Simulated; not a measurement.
# Ta8As8, r2SCAN: a self-consistent calculation at fixed positions

Program: an electronic-structure code (development build), plane waves with its own PAW datasets. The cell is a slab in vacuum. It was generated, and needn't be a real material.

## Input

Lengths are in Å, energies in eV and positions fractional. Keys for the starting density, mixing and convergence are left out.

```yaml
crystal:
  lattice:
    - [5.211793, 0.0, 0.0]
    - [1.8e-05, 3.686389, 0.0]
    - [0.0, 0.0, 26.286716]
  atoms:
    - { symbol: Ta, position: [0.234755, 0.283255, 0.030871] }
    - { symbol: Ta, position: [0.707198, 0.760994, 0.105099] }
    - { symbol: Ta, position: [0.282063, 0.233475, 0.176735] }
    - { symbol: Ta, position: [0.756035, 0.715745, 0.247556] }
    - { symbol: Ta, position: [0.228458, 0.246499, 0.318435] }
    - { symbol: Ta, position: [0.789707, 0.786711, 0.387603] }
    - { symbol: Ta, position: [0.262491, 0.270483, 0.457805] }
    - { symbol: Ta, position: [0.749432, 0.715669, 0.525804] }
    - { symbol: As, position: [0.739421, 0.286777, 0.035768] }
    - { symbol: As, position: [0.238279, 0.700537, 0.103771] }
    - { symbol: As, position: [0.744127, 0.268848, 0.175442] }
    - { symbol: As, position: [0.25125, 0.773854, 0.243] }
    - { symbol: As, position: [0.747105, 0.194105, 0.309011] }
    - { symbol: As, position: [0.23956, 0.707407, 0.380834] }
    - { symbol: As, position: [0.745453, 0.241463, 0.465906] }
    - { symbol: As, position: [0.261748, 0.768418, 0.523633] }
kpoints:
  mp_grid: { grid: [4, 5, 1], shift: [0.0, 0.0, 0.0] }
magnetization:
  spin_polarized: false
scf:
  occupations: { method: fermi_dirac }
  lower_state_search: "off"
hamiltonian:
  pseudopotentials: { kind: paw }
  xc: r2scan
basis:
  ecutwfc: 500
```

## Result

- Free energy: -118466.5140 eV per cell, -7404.1571 eV per atom (its zero depends on the PAW datasets)
- Energy extrapolated to zero smearing: -118466.3011 eV per cell
- Valence electrons: 224
- k-points at the start of the run: 11
- Spin: not polarised

Electrons near each atom are the smooth valence density's integral over a sphere (radii in Å: Ta 1.40, As 1.40). The spheres may overlap, only waves up to 11 Å⁻¹ are summed, and the values aren't ionic charges.

| Atom | Electrons |
|---|---|
| Ta 1 | 10.97 |
| Ta 2 | 11.26 |
| Ta 3 | 11.32 |
| Ta 4 | 11.38 |
| Ta 5 | 11.33 |
| Ta 6 | 11.16 |
| Ta 7 | 11.23 |
| Ta 8 | 11.19 |
| As 9 | 14.37 |
| As 10 | 14.62 |
| As 11 | 14.69 |
| As 12 | 14.67 |
| As 13 | 14.76 |
| As 14 | 14.83 |
| As 15 | 14.77 |
| As 16 | 14.45 |

Long-wave Fourier components of the smooth valence density, as its integral over the cell times exp(-iG·r), in electrons:

| h k l | d, Å | Re | Im |
|---|---|---|---|
| 0 0 1 | 26.287 | -23.4 | -122 |
| 0 0 2 | 13.143 | 22.4 | -10.3 |
| 0 0 3 | 8.762 | -20.9 | -25.8 |
| 0 0 4 | 6.572 | 22.4 | -17.4 |
| 0 0 5 | 5.257 | -17.3 | -8.61 |
| 1 0 0 | 5.212 | -1.56 | -0.23 |
| 1 0 1 | 5.112 | -3.40 | 2.87 |
| 1 0 -1 | 5.112 | -3.22 | 2.98 |
| 1 0 2 | 4.845 | 0.19 | 7.87 |
| 1 0 -2 | 4.845 | -2.80 | -6.95 |
| 1 0 3 | 4.479 | 6.47 | -0.98 |
| 1 0 -3 | 4.479 | 8.39 | 0.55 |
| 0 0 6 | 4.381 | 15.0 | -18.3 |
| 1 0 4 | 4.083 | -3.05 | 4.78 |

This state isn't known to be the ground state.
